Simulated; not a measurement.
# Zn2AgAu, PBE: a self-consistent calculation at fixed positions

Program: an electronic-structure code (development build), plane waves with its own PAW datasets. The cell is strained, with displaced atoms. It was generated, and needn't be a real material.

## Input

Lengths are in Å, energies in eV and positions fractional. Keys for the starting density, mixing and convergence are left out.

```yaml
crystal:
  lattice:
    - [0.004797, 3.108582, 3.135855]
    - [3.199608, -0.01482, 3.155471]
    - [3.195493, 3.124083, -0.010705]
  atoms:
    - { symbol: Zn, position: [0.262345, 0.264504, 0.223191] }
    - { symbol: Zn, position: [0.709561, 0.729292, 0.793521] }
    - { symbol: Ag, position: [0.973032, 0.983925, 0.978377] }
    - { symbol: Au, position: [0.548321, 0.484449, 0.504284] }
kpoints:
  mp_grid: { grid: [5, 5, 5], shift: [0.5, 0.0, 0.5] }
magnetization:
  spin_polarized: false
scf:
  occupations: { method: fermi_dirac }
  lower_state_search: "off"
hamiltonian:
  pseudopotentials: { kind: paw }
  xc: pbe
basis:
  ecutwfc: 420
```

## Result

- Free energy: -27378.2372 eV per cell, -6844.5593 eV per atom (its zero depends on the PAW datasets)
- Energy extrapolated to zero smearing: -27378.2189 eV per cell
- Valence electrons: 62
- k-points at the start of the run: 63
- Spin: not polarised

Electrons near each atom are the smooth valence density's integral over a sphere (radii in Å: Zn 1.40, Ag 1.40, Au 1.40). The spheres may overlap, only waves up to 11 Å⁻¹ are summed, and the values aren't ionic charges.

| Atom | Electrons |
|---|---|
| Zn 1 | 11.35 |
| Zn 2 | 11.38 |
| Ag 3 | 18.23 |
| Au 4 | 17.99 |

Long-wave Fourier components of the smooth valence density, as its integral over the cell times exp(-iG·r), in electrons:

| h k l | d, Å | Re | Im |
|---|---|---|---|
| 0 1 0 | 3.659 | -1.38 | 0.08 |
| 0 0 1 | 3.653 | 4.62 | 2.08 |
| 1 1 1 | 3.636 | 0.92 | 8.82 |
| 1 0 0 | 3.629 | -1.94 | 6.18 |
| 0 1 1 | 3.195 | 7.82 | 4.56 |
| 1 1 0 | 3.151 | 7.99 | -0.80 |
| 1 0 1 | 3.124 | 6.65 | -0.65 |
| 1 2 1 | 2.247 | 30.4 | 4.57 |
| 1 0 -1 | 2.240 | 30.4 | -0.14 |
| 1 1 2 | 2.234 | 29.9 | 2.84 |
| 1 -1 0 | 2.233 | 31.0 | -1.64 |
| 0 1 -1 | 2.229 | 30.8 | 1.64 |
| 2 1 1 | 2.208 | 28.2 | 2.88 |
| 0 2 1 | 1.923 | 0.99 | 1.53 |

This state isn't known to be the ground state.
